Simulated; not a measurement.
# F6PtCo, r2SCAN +U with spin-orbit coupling: a self-consistent calculation at fixed positions

Program: an electronic-structure code (development build), plane waves with its own PAW datasets. The cell is a known structure type with other elements put in, at an estimated volume. It was generated, and needn't be a real material.

## Input

Lengths are in Å, energies in eV and positions fractional. Keys for the starting density, mixing and convergence are left out.

```yaml
crystal:
  lattice:
    - [5.0667, 0.0, 0.0]
    - [-2.53335, 4.387891, 0.0]
    - [0.0, -2.925258, 4.721617]
  atoms:
    - { symbol: F, position: [0.239, 0.888, 0.76] }
    - { symbol: F, position: [0.872, 0.111, 0.76] }
    - { symbol: F, position: [0.649, 0.521, 0.76] }
    - { symbol: F, position: [0.761, 0.112, 0.24] }
    - { symbol: F, position: [0.128, 0.889, 0.24] }
    - { symbol: F, position: [0.351, 0.479, 0.24] }
    - { symbol: Pt, position: [0.0, 0.0, 0.0] }
    - { symbol: Co, position: [0.5, 0.0, 0.5], spin: 3, spin_axis: [0.0, -0.52666, 0.85008] }
kpoints:
  mp_grid: { grid: [4, 5, 4], shift: [0.0, 0.5, 0.0] }
magnetization:
  noncollinear: true
  spin_orbit: true
scf:
  occupations: { method: fermi_dirac }
hamiltonian:
  pseudopotentials: { kind: paw_fr }
  xc: r2scan
  hubbard:
    projectors: all-electron-ortho-atomic
    sites: [{ species: Co, l: d, u: 6.86, j: 0.79 }]
basis:
  ecutwfc: 500
```

## Result

- Free energy: -22497.0814 eV per cell, -2812.1352 eV per atom (its zero depends on the PAW datasets)
- Energy extrapolated to zero smearing: -22497.0814 eV per cell
- Valence electrons: 77
- k-points at the start of the run: 42
- Spin: spinor wavefunctions
- Total spin moment of the cell: about (0.0, -1.6, 2.5) μB

Electrons near each atom are the smooth valence density's integral over a sphere (radii in Å: F 0.96, Pt 1.40, Co 1.39). The spheres may overlap, only waves up to 11 Å⁻¹ are summed, and the values aren't ionic charges. The spin moments are the program's own, under a smooth weight round each atom that overlaps its neighbours', so an atom can show some of a neighbour's spin and they needn't add up to the total.

| Atom | Electrons | Spin moment (x, y, z), μB |
|---|---|---|
| F 1 | 6.80 | 0.00, -0.05, 0.08 |
| F 2 | 6.80 | 0.00, -0.05, 0.08 |
| F 3 | 6.80 | 0.00, -0.05, 0.08 |
| F 4 | 6.80 | 0.00, -0.05, 0.08 |
| F 5 | 6.80 | 0.00, -0.05, 0.08 |
| F 6 | 6.80 | 0.00, -0.05, 0.08 |
| Pt 7 | 18.02 | 0.00, -0.01, 0.02 |
| Co 8 | 16.23 | 0.00, -1.44, 2.32 |

Eigenvalues of the Hubbard occupation matrices (spin and orbital together):

- Co 8 3d: 0.02 0.05 0.05 0.99 0.99 1.00 1.00 1.00 1.00 1.00

Long-wave Fourier components of the smooth valence density, as its integral over the cell times exp(-iG·r), in electrons:

| h k l | d, Å | Re | Im |
|---|---|---|---|
| 0 0 1 | 4.722 | 1.97 | 0.00 |
| 1 0 0 | 4.191 | 1.36 | 0.00 |
| 1 -1 0 | 4.191 | 1.36 | 0.00 |
| 0 1 -1 | 4.191 | 1.36 | 0.00 |
| 0 1 0 | 3.730 | 32.2 | 0.00 |
| 1 0 -1 | 3.730 | 32.2 | 0.00 |
| 1 -1 1 | 3.730 | 32.2 | 0.00 |
| 1 0 1 | 2.756 | 16.2 | 0.00 |
| 1 -1 -1 | 2.756 | 16.2 | 0.00 |
| 0 1 -2 | 2.756 | 16.2 | 0.00 |
| 1 1 -1 | 2.533 | 6.98 | 0.00 |
| 1 -2 1 | 2.533 | 6.98 | 0.00 |
| 2 -1 0 | 2.533 | 6.98 | 0.00 |
| 0 1 1 | 2.380 | -3.57 | 0.00 |

This state isn't known to be the ground state.
